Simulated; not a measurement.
# LaCsBe2O7, PBE: a self-consistent calculation at fixed positions

Program: an electronic-structure code (development build), plane waves with its own PAW datasets. The cell is a known structure type with other elements put in, then strained and with its atoms displaced. It was generated, and needn't be a real material.

## Input

Lengths are in Å, energies in eV and positions fractional. Keys for the starting density, mixing and convergence are left out.

```yaml
crystal:
  lattice:
    - [3.88583, 0.005298, -0.024708]
    - [0.005298, 3.897814, 0.011645]
    - [-0.070557, 0.033255, 11.099594]
  atoms:
    - { symbol: La, position: [0.000227, 0.960457, 0.993715] }
    - { symbol: Cs, position: [0.012681, 0.995122, 0.494495] }
    - { symbol: Be, position: [0.492485, 0.510876, 0.193247] }
    - { symbol: Be, position: [0.515444, 0.518682, 0.798862] }
    - { symbol: O, position: [0.982001, 0.502941, 0.156966] }
    - { symbol: O, position: [0.533407, 0.019833, 0.162432] }
    - { symbol: O, position: [0.983351, 0.513346, 0.839424] }
    - { symbol: O, position: [0.492461, 0.025637, 0.839682] }
    - { symbol: O, position: [0.494508, 0.492306, 0.363129] }
    - { symbol: O, position: [0.498609, 0.508873, 0.654976] }
    - { symbol: O, position: [0.502654, 0.515339, 0.996254] }
kpoints:
  mp_grid: { grid: [5, 5, 2], shift: [0.0, 0.0, 0.0] }
magnetization:
  spin_polarized: false
scf:
  occupations: { method: fermi_dirac }
  lower_state_search: "off"
hamiltonian:
  pseudopotentials: { kind: paw }
  xc: pbe
basis:
  ecutwfc: 420
```

## Result

- Free energy: -16072.8501 eV per cell, -1461.1682 eV per atom (its zero depends on the PAW datasets)
- Energy extrapolated to zero smearing: -16072.5416 eV per cell
- Valence electrons: 66
- k-points at the start of the run: 26
- Spin: not polarised

Electrons near each atom are the smooth valence density's integral over a sphere (radii in Å: La 1.40, Cs 1.40, Be 1.31, O 0.95). The spheres may overlap, only waves up to 11 Å⁻¹ are summed, and the values aren't ionic charges.

| Atom | Electrons |
|---|---|
| La 1 | 8.14 |
| Cs 2 | 6.68 |
| Be 3 | 2.00 |
| Be 4 | 2.74 |
| O 5 | 5.44 |
| O 6 | 5.42 |
| O 7 | 5.46 |
| O 8 | 5.43 |
| O 9 | 5.33 |
| O 10 | 5.41 |
| O 11 | 5.43 |

Long-wave Fourier components of the smooth valence density, as its integral over the cell times exp(-iG·r), in electrons:

| h k l | d, Å | Re | Im |
|---|---|---|---|
| 0 0 1 | 11.099 | 14.3 | 0.73 |
| 0 0 2 | 5.549 | 5.14 | 1.50 |
| 0 1 0 | 3.898 | -6.68 | 1.31 |
| 1 0 0 | 3.886 | -6.39 | 1.47 |
| 0 0 3 | 3.700 | -5.65 | -1.24 |
| 0 1 1 | 3.684 | 0.88 | 0.72 |
| 1 0 -1 | 3.682 | 1.13 | 1.98 |
| 0 1 -1 | 3.671 | 2.14 | 1.79 |
| 1 0 1 | 3.653 | 2.92 | 1.13 |
| 1 0 -2 | 3.202 | 5.44 | -0.89 |
| 0 1 2 | 3.199 | 6.23 | 2.18 |
| 0 1 -2 | 3.181 | 5.72 | 1.61 |
| 1 0 2 | 3.164 | 7.62 | -1.00 |
| 0 0 4 | 2.775 | -7.22 | 2.78 |

This state isn't known to be the ground state.
